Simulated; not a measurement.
# SiC3H9, BLYP: a self-consistent calculation at fixed positions

Program: an electronic-structure code (development build), plane waves with its own PAW datasets. The system is an isolated atom, molecule or cluster in a periodic box.

## Input

Lengths are in Å, energies in eV and positions fractional. Keys for the starting density, mixing and convergence are left out.

```yaml
crystal:
  lattice:
    - [10.843088, 0.0, 0.0]
    - [0.0, 10.323624, 0.0]
    - [0.0, 0.0, 11.587299]
  atoms:
    - { symbol: Si, position: [0.537108375, 0.553316694, 0.49608004] }
    - { symbol: C, position: [0.573293686, 0.435877252, 0.39826799] }
    - { symbol: H, position: [0.513535033, 0.345785748, 0.409880417] }
    - { symbol: H, position: [0.553523207, 0.470991692, 0.308075419] }
    - { symbol: H, position: [0.670779952, 0.409996324, 0.403827856] }
    - { symbol: C, position: [0.554969921, 0.479317525, 0.620748011] }
    - { symbol: H, position: [0.503194444, 0.396156275, 0.63158706] }
    - { symbol: H, position: [0.651653926, 0.456327172, 0.639566408] }
    - { symbol: H, position: [0.530640611, 0.550884415, 0.691924581] }
    - { symbol: C, position: [0.380719792, 0.580929529, 0.482395326] }
    - { symbol: H, position: [0.329220048, 0.487431598, 0.490850505] }
    - { symbol: H, position: [0.350566769, 0.654214252, 0.551479551] }
    - { symbol: H, position: [0.363338892, 0.62527236, 0.396979806] }
kpoints:
  mp_grid: { grid: [1, 1, 1], shift: [0.0, 0.0, 0.0] }
magnetization:
  spin_polarized: true
scf:
  occupations: { method: fermi_dirac, width: 0.0185 }
hamiltonian:
  pseudopotentials: { kind: paw }
  xc: blyp
basis:
  ecutwfc: 420
```

## Result

- Free energy: -1537.3892 eV per cell, -118.2607 eV per atom (its zero depends on the PAW datasets)
- Energy extrapolated to zero smearing: -1537.3892 eV per cell
- Valence electrons: 25
- k-points at the start of the run: 1
- Spin: collinear
- Total spin moment of the cell: about 1.0 μB

Electrons near each atom are the smooth valence density's integral over a sphere (radii in Å: Si 1.40, C 1.06, H 0.66). The spheres may overlap, only waves up to 11 Å⁻¹ are summed, and the values aren't ionic charges. The spin moments are the program's own, from other spheres that don't overlap.

| Atom | Electrons | Spin moment, μB |
|---|---|---|
| Si 1 | 5.12 | 0.09 |
| C 2 | 4.58 | 0.01 |
| H 3 | 0.81 | 0.01 |
| H 4 | 0.83 | 0.00 |
| H 5 | 0.87 | 0.00 |
| C 6 | 4.74 | 0.01 |
| H 7 | 0.94 | 0.01 |
| H 8 | 0.86 | 0.00 |
| H 9 | 0.82 | 0.00 |
| C 10 | 4.54 | 0.01 |
| H 11 | 0.83 | 0.01 |
| H 12 | 0.80 | 0.00 |
| H 13 | 0.85 | 0.00 |

Long-wave Fourier components of the smooth valence density, as its integral over the cell times exp(-iG·r), in electrons:

| h k l | d, Å | Re | Im |
|---|---|---|---|
| 0 0 1 | 11.587 | -19.7 | -0.14 |
| 1 0 0 | 10.843 | -19.9 | 1.16 |
| 0 1 0 | 10.324 | -21.1 | 0.45 |
| 1 0 1 | 7.917 | 15.1 | -0.03 |
| 1 0 -1 | 7.917 | 15.7 | 0.37 |
| 0 1 1 | 7.708 | 15.8 | -1.31 |
| 0 1 -1 | 7.708 | 17.2 | -0.80 |
| 1 1 0 | 7.477 | 20.4 | -1.32 |
| 1 -1 0 | 7.477 | 13.3 | -1.61 |
| 1 1 1 | 6.282 | -15.0 | 0.40 |
| 1 1 -1 | 6.282 | -16.9 | 0.82 |
| 1 -1 1 | 6.282 | -10.2 | 1.01 |
| 1 -1 -1 | 6.282 | -9.79 | -1.39 |
| 0 0 2 | 5.794 | 8.43 | 1.11 |

This state isn't known to be the ground state.
